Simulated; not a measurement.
# Si4Hf2, r2SCAN: a self-consistent calculation at fixed positions

Program: an electronic-structure code (development build), plane waves with its own PAW datasets. The cell is strained, with displaced atoms. It was generated, and needn't be a real material.

## Input

Lengths are in Å, energies in eV and positions fractional. Keys for the starting density, mixing and convergence are left out.

```yaml
crystal:
  lattice:
    - [3.550962, 0.034225, 0.023146]
    - [1.707581, -7.214058, -0.02894]
    - [-0.022951, -0.020248, -3.522002]
  atoms:
    - { symbol: Si, position: [0.522126, 0.087582, 0.795117] }
    - { symbol: Si, position: [0.564236, 0.872151, 0.243236] }
    - { symbol: Hf, position: [0.032787, 0.796184, 0.783057] }
    - { symbol: Hf, position: [0.859094, 0.247601, 0.215513] }
    - { symbol: Si, position: [0.713323, 0.46849, 0.744341] }
    - { symbol: Si, position: [0.318995, 0.467974, 0.205181] }
kpoints:
  mp_grid: { grid: [5, 3, 5], shift: [0.5, 0.0, 0.5] }
magnetization:
  spin_polarized: false
scf:
  occupations: { method: gaussian, width: 0.2336 }
  lower_state_search: "off"
hamiltonian:
  pseudopotentials: { kind: paw }
  xc: r2scan
basis:
  ecutwfc: 500
```

## Result

- Free energy: -34020.7837 eV per cell, -5670.1306 eV per atom (its zero depends on the PAW datasets)
- Energy extrapolated to zero smearing: -34020.7641 eV per cell
- Valence electrons: 68
- k-points at the start of the run: 38
- Spin: not polarised

Electrons near each atom are the smooth valence density's integral over a sphere (radii in Å: Si 1.40, Hf 1.40). The spheres may overlap, only waves up to 11 Å⁻¹ are summed, and the values aren't ionic charges.

| Atom | Electrons |
|---|---|
| Si 1 | 3.96 |
| Si 2 | 4.02 |
| Hf 3 | 24.43 |
| Hf 4 | 24.85 |
| Si 5 | 4.13 |
| Si 6 | 4.19 |

Long-wave Fourier components of the smooth valence density, as the integral over the cell of the density times exp(-iG·r), in electrons:

| h k l | d, Å | Re | Im |
|---|---|---|---|
| 0 1 0 | 7.230 | 5.85 | -1.68 |
| 0 2 0 | 3.615 | -32.0 | 11.8 |
| 0 0 1 | 3.522 | 9.16 | -0.06 |
| 1 0 0 | 3.463 | 26.7 | 12.0 |
| 1 1 0 | 3.433 | 22.3 | 5.40 |
| 0 1 1 | 3.180 | -32.0 | 4.42 |
| 0 1 -1 | 3.152 | 34.1 | -5.51 |
| 1 -1 0 | 2.885 | -12.2 | -5.64 |
| 1 2 0 | 2.833 | -23.4 | -1.61 |
| 0 2 1 | 2.537 | -13.2 | 4.37 |
| 0 2 -1 | 2.509 | 1.84 | -1.15 |
| 1 0 -1 | 2.488 | -8.77 | -3.36 |
| 1 1 -1 | 2.470 | 25.5 | 5.33 |
| 1 0 1 | 2.451 | 18.2 | 6.90 |

This state isn't known to be the ground state.
